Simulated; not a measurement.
# Sb2Te2Br2, PBE: a self-consistent calculation at fixed positions

Program: an electronic-structure code (development build), plane waves with its own PAW datasets. The cell is a known structure type with other elements put in, then strained and with its atoms displaced. It was generated, and needn't be a real material.

## Input

Lengths are in Å, energies in eV and positions fractional. Keys for the starting density, mixing and convergence are left out.

```yaml
crystal:
  lattice:
    - [7.472928, -0.175231, -0.059204]
    - [0.235046, 5.739914, 3.894824]
    - [-1.170287, -0.910875, 3.845271]
  atoms:
    - { symbol: Sb, position: [0.742512, 0.519017, 0.598696] }
    - { symbol: Sb, position: [0.253124, 0.471097, 0.430971] }
    - { symbol: Te, position: [0.105613, 0.248383, 0.999176] }
    - { symbol: Te, position: [0.962136, 0.779155, 0.180653] }
    - { symbol: Br, position: [0.664779, 0.207963, 0.268999] }
    - { symbol: Br, position: [0.347595, 0.817833, 0.741392] }
kpoints:
  mp_grid: { grid: [3, 3, 5], shift: [0.0, 0.0, 0.0] }
magnetization:
  spin_polarized: false
scf:
  occupations: { method: gaussian, width: 0.2119 }
  lower_state_search: "off"
hamiltonian:
  pseudopotentials: { kind: paw }
  xc: pbe
basis:
  ecutwfc: 420
```

## Result

- Free energy: -32496.2819 eV per cell, -5416.0470 eV per atom (its zero depends on the PAW datasets)
- Energy extrapolated to zero smearing: -32496.2784 eV per cell
- Valence electrons: 76
- k-points at the start of the run: 23
- Spin: not polarised

Electrons near each atom are the smooth valence density's integral over a sphere (radii in Å: Sb 1.40, Te 1.40, Br 1.40). The spheres may overlap, only waves up to 11 Å⁻¹ are summed, and the values aren't ionic charges.

| Atom | Electrons |
|---|---|
| Sb 1 | 12.81 |
| Sb 2 | 13.03 |
| Te 3 | 14.11 |
| Te 4 | 14.06 |
| Br 5 | 6.00 |
| Br 6 | 6.01 |

Long-wave Fourier components of the smooth valence density, as its integral over the cell times exp(-iG·r), in electrons:

| h k l | d, Å | Re | Im |
|---|---|---|---|
| 1 0 0 | 7.114 | 17.7 | -5.21 |
| 0 1 0 | 6.505 | -19.0 | -1.25 |
| 1 1 0 | 5.104 | -5.15 | 1.80 |
| 1 -1 0 | 4.545 | 7.48 | -2.08 |
| 0 1 1 | 3.844 | 19.4 | -8.50 |
| 1 -1 -1 | 3.803 | 7.17 | 7.62 |
| 1 0 -1 | 3.794 | 15.5 | 5.28 |
| 0 0 1 | 3.701 | -2.66 | -8.13 |
| 2 0 0 | 3.557 | -10.7 | -5.66 |
| 2 1 0 | 3.285 | -0.58 | 9.28 |
| 0 2 0 | 3.252 | -6.49 | 5.36 |
| 1 2 0 | 3.097 | -6.76 | 6.08 |
| 2 0 -1 | 3.080 | 22.3 | 1.75 |
| 1 1 1 | 3.076 | 17.7 | -4.44 |

This state isn't known to be the ground state.
